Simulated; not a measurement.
# Sr2Re4, PBE with spin-orbit coupling: a self-consistent calculation at fixed positions

Program: an electronic-structure code (development build), plane waves with its own PAW datasets. The cell is a known structure type with other elements put in, at an estimated volume. It was generated, and needn't be a real material.

## Input

Lengths are in Å, energies in eV and positions fractional. Keys for the starting density, mixing and convergence are left out.

```yaml
crystal:
  lattice:
    - [-2.357503, 3.845309, 3.857642]
    - [4.715005, 0.0, 0.0]
    - [2.357503, 3.845309, -3.857642]
  atoms:
    - { symbol: Sr, position: [0.302, 0.052, 0.198] }
    - { symbol: Sr, position: [0.698, 0.948, 0.802] }
    - { symbol: Re, position: [0.274, 0.335, 0.604] }
    - { symbol: Re, position: [0.896, 0.335, 0.226] }
    - { symbol: Re, position: [0.726, 0.665, 0.396] }
    - { symbol: Re, position: [0.104, 0.665, 0.774] }
kpoints:
  mp_grid: { grid: [4, 5, 4], shift: [0.5, 0.0, 0.5] }
magnetization:
  noncollinear: true
  spin_orbit: true
scf:
  occupations: { method: fermi_dirac, width: 0.0104 }
hamiltonian:
  pseudopotentials: { kind: paw_fr }
  xc: pbe
basis:
  ecutwfc: 420
```

## Result

- Free energy: -50664.7056 eV per cell, -8444.1176 eV per atom (its zero depends on the PAW datasets)
- Energy extrapolated to zero smearing: -50664.7046 eV per cell
- Valence electrons: 80
- k-points at the start of the run: 26
- Spin: spinor wavefunctions, with every site's spin moment under 0.01 μB

Electrons near each atom are the smooth valence density's integral over a sphere (radii in Å: Sr 1.40, Re 1.40). The spheres may overlap, only waves up to 11 Å⁻¹ are summed, and the values aren't ionic charges.

| Atom | Electrons |
|---|---|
| Sr 1 | 8.16 |
| Sr 2 | 8.16 |
| Re 3 | 13.47 |
| Re 4 | 13.47 |
| Re 5 | 13.47 |
| Re 6 | 13.47 |

Long-wave Fourier components of the smooth valence density, as its integral over the cell times exp(-iG·r), in electrons:

| h k l | d, Å | Re | Im |
|---|---|---|---|
| 0 0 1 | 5.447 | -11.0 | 0.00 |
| 1 0 0 | 5.447 | 11.0 | 0.00 |
| 0 1 0 | 4.023 | -9.72 | 0.00 |
| 1 -1 -1 | 4.023 | -9.72 | 0.00 |
| 1 0 -1 | 3.858 | -10.1 | 0.00 |
| 1 0 1 | 3.845 | 17.6 | 0.00 |
| 0 1 -1 | 2.783 | 15.0 | 0.00 |
| 1 1 0 | 2.783 | -15.0 | 0.00 |
| 1 -1 -2 | 2.783 | 15.0 | 0.00 |
| 2 -1 -1 | 2.783 | -15.0 | 0.00 |
| 0 1 2 | 2.780 | -18.9 | 0.00 |
| 1 1 1 | 2.780 | -18.9 | 0.00 |
| 1 -1 1 | 2.780 | -18.9 | 0.00 |
| 2 -1 0 | 2.780 | -18.9 | 0.00 |

This state isn't known to be the ground state.
